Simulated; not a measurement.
# As6Ta2O2, r2SCAN: a self-consistent calculation at fixed positions

Program: an electronic-structure code (development build), plane waves with its own PAW datasets. The cell is a known structure type with other elements put in, at an estimated volume, with no exact symmetry. It was generated, and needn't be a real material.

## Input

Lengths are in Å, energies in eV and positions fractional. Keys for the starting density, mixing and convergence are left out.

```yaml
crystal:
  lattice:
    - [3.06699741, 5.29810724, -0.01500958]
    - [-2.99744377, 5.25795078, -0.02165813]
    - [0.00591791, -0.01883923, 5.39468569]
  atoms:
    - { symbol: As, position: [0.151881, 0.155265, 0.272871] }
    - { symbol: As, position: [0.801497, 0.334356, 0.740095] }
    - { symbol: As, position: [0.63888, 0.178784, 0.268778] }
    - { symbol: As, position: [0.841932, 0.814374, 0.750514] }
    - { symbol: As, position: [0.175909, 0.68169, 0.224523] }
    - { symbol: As, position: [0.329637, 0.831377, 0.75089] }
    - { symbol: Ta, position: [0.65837, 0.666671, 0.24473] }
    - { symbol: Ta, position: [0.363255, 0.301195, 0.752954] }
    - { symbol: O, position: [0.003579, 0.011659, 0.980353] }
    - { symbol: O, position: [0.991747, 0.006518, 0.495107] }
kpoints:
  mp_grid: { grid: [4, 4, 4], shift: [0.5, 0.5, 0.5] }
magnetization:
  spin_polarized: false
scf:
  occupations: { method: fermi_dirac }
  lower_state_search: "off"
hamiltonian:
  pseudopotentials: { kind: paw }
  xc: r2scan
basis:
  ecutwfc: 500
```

## Result

- Free energy: -50203.2016 eV per cell, -5020.3202 eV per atom (its zero depends on the PAW datasets)
- Energy extrapolated to zero smearing: -50203.1053 eV per cell
- Valence electrons: 128
- k-points at the start of the run: 32
- Spin: not polarised

Electrons near each atom are the smooth valence density's integral over a sphere (radii in Å: As 1.40, Ta 1.40, O 0.95). The spheres may overlap, only waves up to 11 Å⁻¹ are summed, and the values aren't ionic charges.

| Atom | Electrons |
|---|---|
| As 1 | 14.01 |
| As 2 | 13.99 |
| As 3 | 13.92 |
| As 4 | 13.88 |
| As 5 | 13.92 |
| As 6 | 13.95 |
| Ta 7 | 10.72 |
| Ta 8 | 10.75 |
| O 9 | 5.67 |
| O 10 | 5.70 |

Long-wave Fourier components of the smooth valence density, as its integral over the cell times exp(-iG·r), in electrons:

| h k l | d, Å | Re | Im |
|---|---|---|---|
| 0 0 1 | 5.395 | -1.52 | 0.87 |
| 1 0 0 | 5.288 | 8.49 | 0.60 |
| 1 1 0 | 5.278 | 18.0 | -0.92 |
| 0 1 0 | 5.228 | 14.8 | -0.08 |
| 1 1 -1 | 3.786 | -2.64 | 2.18 |
| 1 0 -1 | 3.779 | 8.22 | -1.88 |
| 1 0 1 | 3.773 | -7.74 | -2.59 |
| 0 1 -1 | 3.765 | 3.10 | 5.11 |
| 1 1 1 | 3.759 | 3.63 | 1.00 |
| 0 1 1 | 3.744 | -7.22 | 4.58 |
| 2 1 0 | 3.061 | 1.09 | -4.96 |
| 1 -1 0 | 3.032 | 1.34 | -8.14 |
| 1 2 0 | 3.026 | 2.27 | -2.02 |
| 0 0 2 | 2.697 | -57.5 | 1.95 |

This state isn't known to be the ground state.
